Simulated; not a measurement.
# CsF5Nb, a composed functional: a self-consistent calculation at fixed positions

Program: an electronic-structure code (development build), plane waves with its own PAW datasets. The cell is a crystal's, with a point defect. It was generated, and needn't be a real material.

## Input

Lengths are in Å, energies in eV and positions fractional. Keys for the starting density, mixing and convergence are left out.

```yaml
crystal:
  lattice:
    - [3.960148, 2.241769, 2.85859]
    - [-3.90444, 2.322033, 2.711068]
    - [0.097365, -4.502777, 2.733897]
  atoms:
    - { symbol: Cs, position: [0.98595, 0.998981, 0.041464] }
    - { symbol: F, position: [0.194452, 0.605101, 0.266875] }
    - { symbol: F, position: [0.301286, 0.187294, 0.56197] }
    - { symbol: F, position: [0.773952, 0.398393, 0.685653] }
    - { symbol: F, position: [0.687945, 0.811461, 0.377358] }
    - { symbol: F, position: [0.364561, 0.658549, 0.827822] }
    - { symbol: Nb, position: [0.504575, 0.518184, 0.507803] }
kpoints:
  mp_grid: { grid: [2, 2, 2], shift: [0, 0, 0] }
magnetization:
  spin_polarized: false
scf:
  occupations: { method: fermi_dirac }
hamiltonian:
  pseudopotentials: { kind: paw }
  xc:
    exchange: pbe
    correlation: pbe
    exx: { coeff: 0.33, omega: 0.18 }
basis:
  ecutwfc: 420
```

## Result

The hybrid ran on the mesh above. Its free energy and density were then corrected to a 4×4×4 mesh, by adding the change that a PBE run showed between the two meshes.

- Free energy: -14277.7535 eV per cell, -2039.6791 eV per atom (its zero depends on the PAW datasets)
- Valence electrons: 57
- k-points at the start of the run: 8
- Spin: not polarised

Electrons near each atom are the smooth valence density's integral over a sphere (radii in Å: Cs 1.40, F 0.96, Nb 1.40). The spheres may overlap, only waves up to 11 Å⁻¹ are summed, and the values aren't ionic charges.

| Atom | Electrons |
|---|---|
| Cs 1 | 6.71 |
| F 2 | 6.72 |
| F 3 | 6.74 |
| F 4 | 6.78 |
| F 5 | 6.76 |
| F 6 | 6.73 |
| Nb 7 | 11.47 |

Long-wave Fourier components of the smooth valence density, as its integral over the cell times exp(-iG·r), in electrons:

| h k l | d, Å | Re | Im |
|---|---|---|---|
| 1 0 0 | 5.337 | -9.36 | -4.20 |
| 0 1 0 | 5.225 | -12.6 | 6.87 |
| 0 0 1 | 5.213 | -15.0 | 2.21 |
| 0 1 -1 | 3.955 | 0.92 | 8.76 |
| 1 -1 0 | 3.930 | 10.6 | 6.38 |
| 1 0 -1 | 3.885 | 14.6 | 3.15 |
| 1 0 1 | 3.591 | 11.6 | -7.73 |
| 1 1 0 | 3.564 | 10.0 | -1.54 |
| 0 1 1 | 3.472 | 16.7 | -0.97 |
| 1 -1 1 | 3.199 | -3.07 | 2.21 |
| 1 1 -1 | 3.156 | -3.84 | -4.38 |
| 1 -1 -1 | 3.080 | -15.2 | 6.02 |
| 1 1 1 | 2.766 | 16.7 | 9.03 |
| 2 0 0 | 2.668 | -9.27 | 2.87 |

This state isn't known to be the ground state.
